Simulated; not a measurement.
# F6FeNb, RPBE with spin-orbit coupling: a self-consistent calculation at fixed positions

Program: an electronic-structure code (development build), plane waves with its own PAW datasets. The cell is strained, with displaced atoms. It was generated, and needn't be a real material.

## Input

Lengths are in Å, energies in eV and positions fractional. Keys for the starting density, mixing and convergence are left out.

```yaml
crystal:
  lattice:
    - [2.719798, 4.912542, -0.258312]
    - [-2.758361, 4.934806, 0.002772]
    - [-0.215368, -3.411415, 4.772468]
  atoms:
    - { symbol: F, position: [0.3961, 0.128138, 0.269991] }
    - { symbol: F, position: [0.788, 0.318054, 0.210831] }
    - { symbol: F, position: [0.168796, 0.725914, 0.261019] }
    - { symbol: F, position: [0.62878, 0.829605, 0.713772] }
    - { symbol: F, position: [0.225952, 0.622316, 0.70016] }
    - { symbol: F, position: [0.851884, 0.289835, 0.759353] }
    - { symbol: Fe, position: [0.976841, 0.988411, 0.957178], spin: 4, spin_axis: [0.48385, 0.87394, -0.04595] }
    - { symbol: Nb, position: [0.529057, 0.492998, 0.520082], spin: 1, spin_axis: [0.48385, 0.87394, -0.04595] }
kpoints:
  mp_grid: { grid: [4, 4, 4], shift: [0.0, 0.0, 0.0] }
magnetization:
  noncollinear: true
  spin_orbit: true
scf:
  occupations: { method: fermi_dirac }
hamiltonian:
  pseudopotentials: { kind: paw_fr }
  xc: rpbe
basis:
  ecutwfc: 420
```

## Result

- Free energy: -13911.1753 eV per cell, -1738.8969 eV per atom (its zero depends on the PAW datasets)
- Energy extrapolated to zero smearing: -13911.1234 eV per cell
- Valence electrons: 71
- k-points at the start of the run: 64
- Spin: spinor wavefunctions
- Total spin moment of the cell: about (2.1, 0.5, -2.1) μB

Electrons near each atom are the smooth valence density's integral over a sphere (radii in Å: F 0.96, Fe 1.40, Nb 1.40). The spheres may overlap, only waves up to 11 Å⁻¹ are summed, and the values aren't ionic charges. The spin moments are the program's own, under a smooth weight round each atom that overlaps its neighbours', so an atom can show some of a neighbour's spin and they needn't add up to the total.

| Atom | Electrons | Spin moment (x, y, z), μB |
|---|---|---|
| F 1 | 6.70 | 0.00, 0.00, 0.00 |
| F 2 | 6.69 | 0.16, 0.04, -0.16 |
| F 3 | 6.73 | 0.03, 0.01, -0.03 |
| F 4 | 6.80 | 0.03, 0.01, -0.03 |
| F 5 | 6.69 | 0.03, 0.01, -0.03 |
| F 6 | 6.85 | 0.04, 0.01, -0.03 |
| Fe 7 | 15.15 | 2.37, 0.54, -2.42 |
| Nb 8 | 12.03 | -0.41, -0.09, 0.43 |

Long-wave Fourier components of the smooth valence density, as its integral over the cell times exp(-iG·r), in electrons:

| h k l | d, Å | Re | Im |
|---|---|---|---|
| 1 1 -1 | 4.721 | 3.71 | -1.36 |
| 0 0 1 | 4.666 | 1.01 | 4.27 |
| 0 1 0 | 4.622 | 1.84 | 0.31 |
| 1 0 0 | 4.354 | 4.07 | 3.60 |
| 1 0 -1 | 4.148 | 29.7 | 0.65 |
| 1 1 0 | 3.925 | 25.5 | 1.22 |
| 0 1 -1 | 3.853 | 27.1 | -1.47 |
| 1 1 -2 | 2.927 | 12.8 | -0.12 |
| 0 1 1 | 2.909 | 10.1 | -3.69 |
| 1 2 -1 | 2.826 | 4.58 | -0.12 |
| 2 1 -1 | 2.796 | 6.50 | 1.21 |
| 1 -1 0 | 2.729 | -1.30 | 1.53 |
| 1 0 1 | 2.680 | 11.0 | 6.06 |
| 1 0 -2 | 2.537 | 2.04 | -4.84 |

This state isn't known to be the ground state.
